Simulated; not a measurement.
# O2Cl2Ti2, r2SCAN: a self-consistent calculation at fixed positions

Program: an electronic-structure code (development build), plane waves with its own PAW datasets. The cell matches entry 1534961 of the Crystallography Open Database, at 0.983 times its volume per atom.

## Input

Lengths are in Å, energies in eV and positions fractional. Keys for the starting density, mixing and convergence are left out.

```yaml
crystal:
  lattice:
    - [3.76433273, 0.0, 0.0]
    - [0.0, 3.341765, 0.0]
    - [0.0, 0.0, 7.99895848]
  atoms:
    - { symbol: O, position: [0.75, 0.75, 0.9446] }
    - { symbol: O, position: [0.25, 0.25, 0.0554] }
    - { symbol: Cl, position: [0.25, 0.25, 0.66804] }
    - { symbol: Cl, position: [0.75, 0.75, 0.33196] }
    - { symbol: Ti, position: [0.25, 0.75, 0.88068], spin: 1.0 }
    - { symbol: Ti, position: [0.75, 0.25, 0.11932], spin: 1.0 }
kpoints:
  mp_grid: { grid: [5, 5, 3], shift: [0.5, 0.5, 0.5] }
magnetization:
  spin_polarized: true
scf:
  occupations: { method: gaussian, width: 0.0291 }
hamiltonian:
  pseudopotentials: { kind: paw }
  xc: r2scan
basis:
  ecutwfc: 500
```

## Result

- Free energy: -8323.4197 eV per cell, -1387.2366 eV per atom (its zero depends on the PAW datasets)
- Energy extrapolated to zero smearing: -8323.4197 eV per cell
- Valence electrons: 50
- k-points at the start of the run: 18
- Spin: collinear
- Total spin moment of the cell: about 2.0 μB

Electrons near each atom are the smooth valence density's integral over a sphere (radii in Å: O 0.95, Cl 1.28, Ti 1.40). The spheres may overlap, only waves up to 11 Å⁻¹ are summed, and the values aren't ionic charges. The spin moments are the program's own, from other spheres that don't overlap.

| Atom | Electrons | Spin moment, μB |
|---|---|---|
| O 1 | 5.82 | -0.01 |
| O 2 | 5.82 | -0.01 |
| Cl 3 | 6.30 | 0.01 |
| Cl 4 | 6.30 | 0.01 |
| Ti 5 | 11.36 | 0.69 |
| Ti 6 | 11.36 | 0.69 |

Long-wave Fourier components of the smooth valence density, as its integral over the cell times exp(-iG·r), in electrons:

| h k l | d, Å | Re | Im |
|---|---|---|---|
| 0 0 1 | 7.999 | 20.5 | 0.00 |
| 0 0 2 | 3.999 | 4.21 | 0.00 |
| 1 0 1 | 3.406 | 14.7 | 0.00 |
| 1 0 -1 | 3.406 | -14.7 | 0.00 |
| 0 1 1 | 3.083 | -6.72 | 0.00 |
| 0 1 -1 | 3.083 | 6.72 | 0.00 |
| 1 0 2 | 2.741 | 2.89 | 0.00 |
| 1 0 -2 | 2.741 | -2.89 | 0.00 |
| 0 0 3 | 2.666 | 1.81 | 0.00 |
| 0 1 2 | 2.564 | -22.3 | 0.00 |
| 0 1 -2 | 2.564 | 22.3 | 0.00 |
| 1 1 0 | 2.499 | -0.56 | 0.00 |
| 1 -1 0 | 2.499 | 0.56 | 0.00 |
| 1 1 1 | 2.385 | 3.82 | 0.00 |

This state isn't known to be the ground state.
